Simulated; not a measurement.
# Ga6H6Sr3, a composed functional: a self-consistent calculation at fixed positions

Program: an electronic-structure code (development build), plane waves with its own PAW datasets. The cell is a slab in vacuum. It was generated, and needn't be a real material.

## Input

Lengths are in Å, energies in eV and positions fractional. Keys for the starting density, mixing and convergence are left out.

```yaml
crystal:
  lattice:
    - [4.535683, 0.0, 0.0]
    - [-0.024211, -4.423491, 0.0]
    - [0.0, 0.0, 21.685403]
  atoms:
    - { symbol: Ga, position: [0.491443, 0.426969, 0.033581] }
    - { symbol: Ga, position: [0.516878, 0.899395, 0.222195] }
    - { symbol: Ga, position: [0.469433, 0.378527, 0.379611] }
    - { symbol: Ga, position: [0.538159, 0.884272, 0.089166] }
    - { symbol: Ga, position: [0.571311, 0.37134, 0.263451] }
    - { symbol: Ga, position: [0.573638, 0.843438, 0.451624] }
    - { symbol: H, position: [0.149808, 0.419183, 0.02564] }
    - { symbol: H, position: [0.14818, 0.902093, 0.208105] }
    - { symbol: H, position: [0.143645, 0.370839, 0.377055] }
    - { symbol: H, position: [0.917276, 0.917337, 0.090588] }
    - { symbol: H, position: [0.898594, 0.353701, 0.271381] }
    - { symbol: H, position: [0.927334, 0.847194, 0.443772] }
    - { symbol: Sr, position: [0.030697, 0.423625, 0.149538] }
    - { symbol: Sr, position: [0.046554, 0.8885, 0.328789] }
    - { symbol: Sr, position: [0.98832, 0.3573, 0.504594] }
kpoints:
  mp_grid: { grid: [4, 4, 1], shift: [0.0, 0.0, 0.0] }
magnetization:
  spin_polarized: false
scf:
  occupations: { method: fermi_dirac }
  lower_state_search: "off"
hamiltonian:
  pseudopotentials: { kind: paw }
  xc: { exchange: { rpw86: 0.27, slater: 0.73 }, correlation: pbe }
basis:
  ecutwfc: 420
```

## Result

- Free energy: -32707.2055 eV per cell, -2180.4804 eV per atom (its zero depends on the PAW datasets)
- Energy extrapolated to zero smearing: -32707.1576 eV per cell
- Valence electrons: 114
- k-points at the start of the run: 10
- Spin: not polarised

Electrons near each atom are the smooth valence density's integral over a sphere (radii in Å: Ga 1.40, H 0.66, Sr 1.40). The spheres may overlap, only waves up to 11 Å⁻¹ are summed, and the values aren't ionic charges.

| Atom | Electrons |
|---|---|
| Ga 1 | 12.09 |
| Ga 2 | 12.25 |
| Ga 3 | 12.31 |
| Ga 4 | 12.10 |
| Ga 5 | 12.51 |
| Ga 6 | 12.12 |
| H 7 | 0.65 |
| H 8 | 0.63 |
| H 9 | 0.71 |
| H 10 | 0.61 |
| H 11 | 0.70 |
| H 12 | 0.65 |
| Sr 13 | 8.02 |
| Sr 14 | 8.08 |
| Sr 15 | 7.99 |

Long-wave Fourier components of the smooth valence density, as its integral over the cell times exp(-iG·r), in electrons:

| h k l | d, Å | Re | Im |
|---|---|---|---|
| 0 0 1 | 21.685 | -5.32 | -67.8 |
| 0 0 2 | 10.843 | 5.51 | -0.24 |
| 0 0 3 | 7.229 | -1.68 | -18.6 |
| 0 0 4 | 5.421 | 11.7 | -5.19 |
| 1 0 0 | 4.536 | -39.2 | 7.21 |
| 1 0 1 | 4.439 | -4.79 | 22.9 |
| 1 0 -1 | 4.439 | -12.8 | -27.9 |
| 0 1 0 | 4.423 | -6.76 | -1.30 |
| 0 0 5 | 4.337 | -2.83 | -23.4 |
| 0 1 1 | 4.334 | -2.12 | 1.36 |
| 0 1 -1 | 4.334 | -2.17 | 1.03 |
| 1 0 2 | 4.184 | -0.37 | -0.71 |
| 1 0 -2 | 4.184 | -3.35 | 1.72 |
| 0 1 2 | 4.096 | -1.81 | -1.61 |

This state isn't known to be the ground state.
